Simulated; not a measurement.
# Al2H8Eu2, r2SCAN: a self-consistent calculation at fixed positions

Program: an electronic-structure code (development build), plane waves with its own PAW datasets. The cell is a known structure type with other elements put in, then strained and with its atoms displaced. It was generated, and needn't be a real material.

## Input

Lengths are in Å, energies in eV and positions fractional. Keys for the starting density, mixing and convergence are left out.

```yaml
crystal:
  lattice:
    - [0.051237, 5.447075, -0.055626]
    - [5.305857, 0.051237, 0.028653]
    - [2.646765, 2.810857, -5.959552]
  atoms:
    - { symbol: Al, position: [0.87388, 0.60762, 0.759458] }
    - { symbol: Al, position: [0.102826, 0.372927, 0.252605] }
    - { symbol: H, position: [0.659559, 0.308426, 0.916452] }
    - { symbol: H, position: [0.811924, 0.433595, 0.420566] }
    - { symbol: H, position: [0.934724, 0.775386, 0.905679] }
    - { symbol: H, position: [0.29115, 0.172342, 0.402977] }
    - { symbol: H, position: [0.340602, 0.698636, 0.100309] }
    - { symbol: H, position: [0.159026, 0.558485, 0.582162] }
    - { symbol: H, position: [0.066161, 0.21695, 0.095458] }
    - { symbol: H, position: [0.724849, 0.831241, 0.595686] }
    - { symbol: Eu, position: [0.358464, 0.131952, 0.756014] }
    - { symbol: Eu, position: [0.622132, 0.861704, 0.256766] }
kpoints:
  mp_grid: { grid: [4, 4, 3], shift: [0.0, 0.5, 0.5] }
magnetization:
  spin_polarized: false
scf:
  occupations: { method: fermi_dirac }
  lower_state_search: standard
hamiltonian:
  pseudopotentials: { kind: paw }
  xc: r2scan
basis:
  ecutwfc: 500
```

## Result

- Free energy: -18754.9929 eV per cell, -1562.9161 eV per atom (its zero depends on the PAW datasets)
- Energy extrapolated to zero smearing: -18754.7987 eV per cell
- Valence electrons: 48
- k-points at the start of the run: 24
- Spin: not polarised

Electrons near each atom are the smooth valence density's integral over a sphere (radii in Å: Al 1.40, H 0.66, Eu 1.40). The spheres may overlap, only waves up to 11 Å⁻¹ are summed, and the values aren't ionic charges.

| Atom | Electrons |
|---|---|
| Al 1 | 2.22 |
| Al 2 | 2.11 |
| H 3 | 0.68 |
| H 4 | 0.69 |
| H 5 | 0.67 |
| H 6 | 0.65 |
| H 7 | 0.64 |
| H 8 | 0.69 |
| H 9 | 0.68 |
| H 10 | 0.65 |
| Eu 11 | 14.72 |
| Eu 12 | 14.72 |

Long-wave Fourier components of the smooth valence density, as its integral over the cell times exp(-iG·r), in electrons:

| h k l | d, Å | Re | Im |
|---|---|---|---|
| 0 0 1 | 5.945 | -0.03 | -0.08 |
| 1 0 1 | 4.990 | 16.3 | 0.46 |
| 1 0 0 | 4.912 | -14.3 | -0.83 |
| 0 1 0 | 4.865 | 14.0 | 0.20 |
| 0 1 1 | 4.825 | 16.8 | -0.46 |
| 1 1 1 | 3.837 | -0.20 | -0.28 |
| 1 -1 0 | 3.764 | 2.16 | -0.10 |
| 1 0 2 | 3.236 | 11.8 | -0.21 |
| 1 1 2 | 3.233 | 21.7 | 0.15 |
| 1 1 0 | 3.214 | -22.1 | -1.79 |
| 1 -1 1 | 3.212 | 21.8 | 0.06 |
| 0 1 -1 | 3.192 | -13.0 | -0.79 |
| 1 0 -1 | 3.173 | -12.7 | -1.63 |
| 0 1 2 | 3.158 | -11.5 | 0.63 |

This state isn't known to be the ground state.
